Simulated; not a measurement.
# Pd2Yb2Sb2, r2SCAN: a self-consistent calculation at fixed positions

Program: an electronic-structure code (development build), plane waves with its own PAW datasets. The cell is a known structure type with other elements put in, then strained and with its atoms displaced. It was generated, and needn't be a real material.

## Input

Lengths are in Å, energies in eV and positions fractional. Keys for the starting density, mixing and convergence are left out.

```yaml
crystal:
  lattice:
    - [4.429052, -0.002729, -0.01484]
    - [-2.216889, 3.827397, 0.008228]
    - [-0.024732, 0.001554, 7.380001]
  atoms:
    - { symbol: Pd, position: [0.291712, 0.658622, 0.051514] }
    - { symbol: Pd, position: [0.648251, 0.308794, 0.549074] }
    - { symbol: Yb, position: [0.980873, 0.982241, 0.260758] }
    - { symbol: Yb, position: [0.00415, 0.02278, 0.73926] }
    - { symbol: Sb, position: [0.296217, 0.668911, 0.463177] }
    - { symbol: Sb, position: [0.684705, 0.372203, 0.970515] }
kpoints:
  mp_grid: { grid: [5, 5, 3], shift: [0.0, 0.0, 0.0] }
magnetization:
  spin_polarized: false
scf:
  occupations: { method: fermi_dirac }
  lower_state_search: standard
hamiltonian:
  pseudopotentials: { kind: paw }
  xc: r2scan
basis:
  ecutwfc: 500
```

## Result

- Free energy: -54587.0162 eV per cell, -9097.8360 eV per atom (its zero depends on the PAW datasets)
- Energy extrapolated to zero smearing: -54586.8757 eV per cell
- Valence electrons: 114
- k-points at the start of the run: 38
- Spin: not polarised

Electrons near each atom are the smooth valence density's integral over a sphere (radii in Å: Pd 1.40, Yb 1.40, Sb 1.40). The spheres may overlap, only waves up to 11 Å⁻¹ are summed, and the values aren't ionic charges.

| Atom | Electrons |
|---|---|
| Pd 1 | 17.57 |
| Pd 2 | 17.58 |
| Yb 3 | 22.13 |
| Yb 4 | 22.11 |
| Sb 5 | 13.46 |
| Sb 6 | 13.42 |

Long-wave Fourier components of the smooth valence density, as its integral over the cell times exp(-iG·r), in electrons:

| h k l | d, Å | Re | Im |
|---|---|---|---|
| 0 0 1 | 7.380 | -2.95 | -0.86 |
| 1 -1 0 | 3.835 | 9.03 | -1.31 |
| 1 0 0 | 3.831 | 18.0 | -0.96 |
| 0 1 0 | 3.826 | 11.9 | -0.23 |
| 0 0 2 | 3.690 | 4.34 | -7.44 |
| 1 -1 -1 | 3.412 | -8.75 | 1.97 |
| 1 0 -1 | 3.408 | 9.01 | -2.39 |
| 0 1 1 | 3.397 | 8.18 | 6.91 |
| 0 1 -1 | 3.396 | -21.4 | 5.74 |
| 1 -1 1 | 3.395 | 6.66 | 4.81 |
| 1 0 1 | 3.393 | -7.65 | -4.87 |
| 1 -1 -2 | 2.667 | -48.0 | -8.57 |
| 1 0 -2 | 2.665 | -41.6 | -5.71 |
| 0 1 2 | 2.656 | -48.1 | 2.25 |

This state isn't known to be the ground state.
